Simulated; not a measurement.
# Cr2S4H2, r2SCAN: a self-consistent calculation at fixed positions

Program: an electronic-structure code (development build), plane waves with its own PAW datasets. The cell is a known structure type with other elements put in, at an estimated volume. It was generated, and needn't be a real material.

## Input

Lengths are in Å, energies in eV and positions fractional. Keys for the starting density, mixing and convergence are left out.

```yaml
crystal:
  lattice:
    - [5.92723618, 0.0, 0.0]
    - [0.0, 5.23836907, 0.0]
    - [0.0, 0.0, 3.60427361]
  atoms:
    - { symbol: Cr, position: [0.0, 0.256, 0.0] }
    - { symbol: Cr, position: [0.5, 0.744, 0.5] }
    - { symbol: S, position: [0.364, 0.469, 0.0] }
    - { symbol: S, position: [0.864, 0.531, 0.5] }
    - { symbol: S, position: [0.667, 0.003, 0.0] }
    - { symbol: S, position: [0.167, 0.997, 0.5] }
    - { symbol: H, position: [0.5275, 0.211, 0.0] }
    - { symbol: H, position: [0.0275, 0.789, 0.5] }
kpoints:
  mp_grid: { grid: [3, 4, 5], shift: [0.5, 0.0, 0.0] }
magnetization:
  spin_polarized: true
scf:
  occupations: { method: cold, width: 0.1214 }
hamiltonian:
  pseudopotentials: { kind: paw }
  xc: r2scan
basis:
  ecutwfc: 500
```

## Result

- Free energy: -10425.4355 eV per cell, -1303.1794 eV per atom (its zero depends on the PAW datasets)
- Energy extrapolated to zero smearing: -10425.4355 eV per cell
- Valence electrons: 54
- k-points at the start of the run: 18
- Spin: collinear
- Total spin moment of the cell: about 6.0 μB

Electrons near each atom are the smooth valence density's integral over a sphere (radii in Å: Cr 1.40, S 1.32, H 0.66). The spheres may overlap, only waves up to 11 Å⁻¹ are summed, and the values aren't ionic charges. The spin moments are the program's own, from other spheres that don't overlap.

| Atom | Electrons | Spin moment, μB |
|---|---|---|
| Cr 1 | 13.28 | 2.77 |
| Cr 2 | 13.28 | 2.77 |
| S 3 | 5.48 | -0.04 |
| S 4 | 5.48 | -0.04 |
| S 5 | 5.67 | -0.01 |
| S 6 | 5.67 | -0.01 |
| H 7 | 0.80 | 0.01 |
| H 8 | 0.80 | 0.01 |

Long-wave Fourier components of the smooth valence density, as its integral over the cell times exp(-iG·r), in electrons:

| h k l | d, Å | Re | Im |
|---|---|---|---|
| 0 1 0 | 5.238 | -0.41 | 0.00 |
| 1 1 0 | 3.925 | -0.69 | -19.1 |
| 1 -1 0 | 3.925 | 0.69 | 19.1 |
| 1 0 1 | 3.080 | 11.4 | 0.78 |
| 1 0 -1 | 3.080 | 11.4 | 0.78 |
| 0 1 1 | 2.969 | 0.00 | -20.8 |
| 0 1 -1 | 2.969 | 0.00 | -20.8 |
| 2 0 0 | 2.964 | 16.3 | 0.21 |
| 1 1 1 | 2.655 | -0.32 | 6.71 |
| 1 1 -1 | 2.655 | -0.32 | 6.71 |
| 1 -1 1 | 2.655 | -0.32 | 6.71 |
| 1 -1 -1 | 2.655 | -0.32 | 6.71 |
| 0 2 0 | 2.619 | -9.99 | 0.00 |
| 2 1 0 | 2.579 | -1.83 | -7.25 |

This state isn't known to be the ground state.
